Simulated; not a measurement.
# Co2Sc2O4, PBE with spin-orbit coupling: a self-consistent calculation at fixed positions

Program: an electronic-structure code (development build), plane waves with its own PAW datasets. The cell is a known structure type with other elements put in, at an estimated volume. It was generated, and needn't be a real material.

## Input

Lengths are in Å, energies in eV and positions fractional. Keys for the starting density, mixing and convergence are left out.

```yaml
crystal:
  lattice:
    - [1.61063122, 2.78969086, 0.0]
    - [-1.61063122, 2.78969086, 0.0]
    - [0.0, 0.0, 11.4242444]
  atoms:
    - { symbol: Co, position: [0.3333, 0.3334, 0.25], spin: 3, spin_axis: [0.0, 0.0, 1.0] }
    - { symbol: Co, position: [0.6666, 0.6667, 0.75], spin: 3, spin_axis: [0.0, 0.0, 1.0] }
    - { symbol: Sc, position: [0.0, 0.0, 0.0] }
    - { symbol: Sc, position: [0.0, 0.0, 0.5] }
    - { symbol: O, position: [0.3333, 0.3334, 0.08945] }
    - { symbol: O, position: [0.6666, 0.6667, 0.58945] }
    - { symbol: O, position: [0.3333, 0.3334, 0.41055] }
    - { symbol: O, position: [0.6667, 0.6667, 0.91055] }
kpoints:
  mp_grid: { grid: [6, 6, 2], shift: [0.0, 0.0, 0.0] }
magnetization:
  noncollinear: true
  spin_orbit: true
scf:
  occupations: { method: fermi_dirac }
hamiltonian:
  pseudopotentials: { kind: paw_fr }
  xc: pbe
basis:
  ecutwfc: 420
```

## Result

- Free energy: -16801.7603 eV per cell, -2100.2200 eV per atom (its zero depends on the PAW datasets)
- Energy extrapolated to zero smearing: -16801.6177 eV per cell
- Valence electrons: 80
- k-points at the start of the run: 72
- Spin: spinor wavefunctions
- Total spin moment of the cell: about (0.0, 0.0, 4.0) μB

Electrons near each atom are the smooth valence density's integral over a sphere (radii in Å: Co 1.39, Sc 1.40, O 0.95). The spheres may overlap, only waves up to 11 Å⁻¹ are summed, and the values aren't ionic charges. The spin moments are the program's own, under a smooth weight round each atom that overlaps its neighbours', so an atom can show some of a neighbour's spin and they needn't add up to the total.

| Atom | Electrons | Spin moment (x, y, z), μB |
|---|---|---|
| Co 1 | 16.84 | 0.00, 0.00, 1.88 |
| Co 2 | 16.84 | 0.00, 0.00, 1.88 |
| Sc 3 | 9.97 | 0.00, 0.00, 0.00 |
| Sc 4 | 9.97 | 0.00, 0.00, 0.00 |
| O 5 | 5.78 | 0.00, 0.00, 0.18 |
| O 6 | 5.78 | 0.00, 0.00, 0.18 |
| O 7 | 5.78 | 0.00, 0.00, 0.18 |
| O 8 | 5.78 | 0.00, 0.00, 0.18 |

Long-wave Fourier components of the smooth valence density, as its integral over the cell times exp(-iG·r), in electrons:

| h k l | d, Å | Re | Im |
|---|---|---|---|
| 0 0 2 | 5.712 | -3.10 | 0.00 |
| 0 0 4 | 2.856 | 25.9 | 0.00 |
| 1 0 0 | 2.790 | -8.77 | -0.01 |
| 0 1 0 | 2.790 | -8.77 | 0.01 |
| 1 1 0 | 2.790 | -8.76 | 0.00 |
| 0 1 1 | 2.710 | -28.2 | 0.01 |
| 0 1 -1 | 2.710 | 28.2 | -0.01 |
| 1 0 1 | 2.710 | -28.2 | -0.01 |
| 1 0 -1 | 2.710 | 28.2 | 0.01 |
| 1 1 1 | 2.710 | 28.2 | 0.00 |
| 1 1 -1 | 2.710 | -28.2 | 0.00 |
| 1 0 2 | 2.507 | 18.5 | 0.00 |
| 1 0 -2 | 2.507 | 18.5 | 0.00 |
| 0 1 2 | 2.507 | 18.5 | 0.00 |

A later search on this cell and these settings reached a state 5.3 meV per atom lower, so the state above isn't the ground state.
